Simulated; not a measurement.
# Ni3Ga, PBEsol: a self-consistent calculation at fixed positions

Program: an electronic-structure code (development build), plane waves with its own PAW datasets. The cell is a known structure type with other elements put in, then strained and with its atoms displaced. It was generated, and needn't be a real material.

## Input

Lengths are in Å, energies in eV and positions fractional. Keys for the starting density, mixing and convergence are left out.

```yaml
crystal:
  lattice:
    - [0.03635, 2.791379, 2.781974]
    - [2.889408, 0.001939, 2.816386]
    - [2.932265, 2.868647, -0.040918]
  atoms:
    - { symbol: Ni, position: [0.46587, 0.465413, 0.537105] }
    - { symbol: Ga, position: [0.898284, 0.96671, 0.998168] }
    - { symbol: Ni, position: [0.212649, 0.261453, 0.285398] }
    - { symbol: Ni, position: [0.73311, 0.805861, 0.73876] }
kpoints:
  mp_grid: { grid: [6, 6, 5], shift: [0.0, 0.0, 0.5] }
magnetization:
  spin_polarized: false
scf:
  occupations: { method: fermi_dirac }
  lower_state_search: "off"
hamiltonian:
  pseudopotentials: { kind: paw }
  xc: pbesol
basis:
  ecutwfc: 420
```

## Result

- Free energy: -21157.4960 eV per cell, -5289.3740 eV per atom (its zero depends on the PAW datasets)
- Energy extrapolated to zero smearing: -21157.4404 eV per cell
- Valence electrons: 67
- k-points at the start of the run: 92
- Spin: not polarised

Electrons near each atom are the smooth valence density's integral over a sphere (radii in Å: Ni 1.38, Ga 1.40). The spheres may overlap, only waves up to 11 Å⁻¹ are summed, and the values aren't ionic charges.

| Atom | Electrons |
|---|---|
| Ni 1 | 17.97 |
| Ga 2 | 12.94 |
| Ni 3 | 17.92 |
| Ni 4 | 18.24 |

Long-wave Fourier components of the smooth valence density, as its integral over the cell times exp(-iG·r), in electrons:

| h k l | d, Å | Re | Im |
|---|---|---|---|
| 0 0 1 | 3.349 | -8.47 | 3.74 |
| 1 1 1 | 3.284 | -9.37 | 4.63 |
| 0 1 0 | 3.284 | -0.66 | -1.91 |
| 1 0 0 | 3.229 | -4.41 | 2.96 |
| 0 1 1 | 2.892 | -3.61 | 9.38 |
| 1 0 1 | 2.828 | -6.07 | 2.62 |
| 1 1 0 | 2.819 | -8.07 | 13.3 |
| 1 1 2 | 2.050 | 36.0 | 0.91 |
| 0 1 -1 | 2.023 | 36.4 | 3.22 |
| 1 0 -1 | 2.020 | 35.1 | 13.7 |
| 1 2 1 | 2.017 | 32.4 | 3.66 |
| 1 -1 0 | 1.994 | 36.0 | 10.6 |
| 2 1 1 | 1.970 | 30.4 | 12.0 |
| 0 1 2 | 1.755 | -0.35 | 2.71 |

This state isn't known to be the ground state.
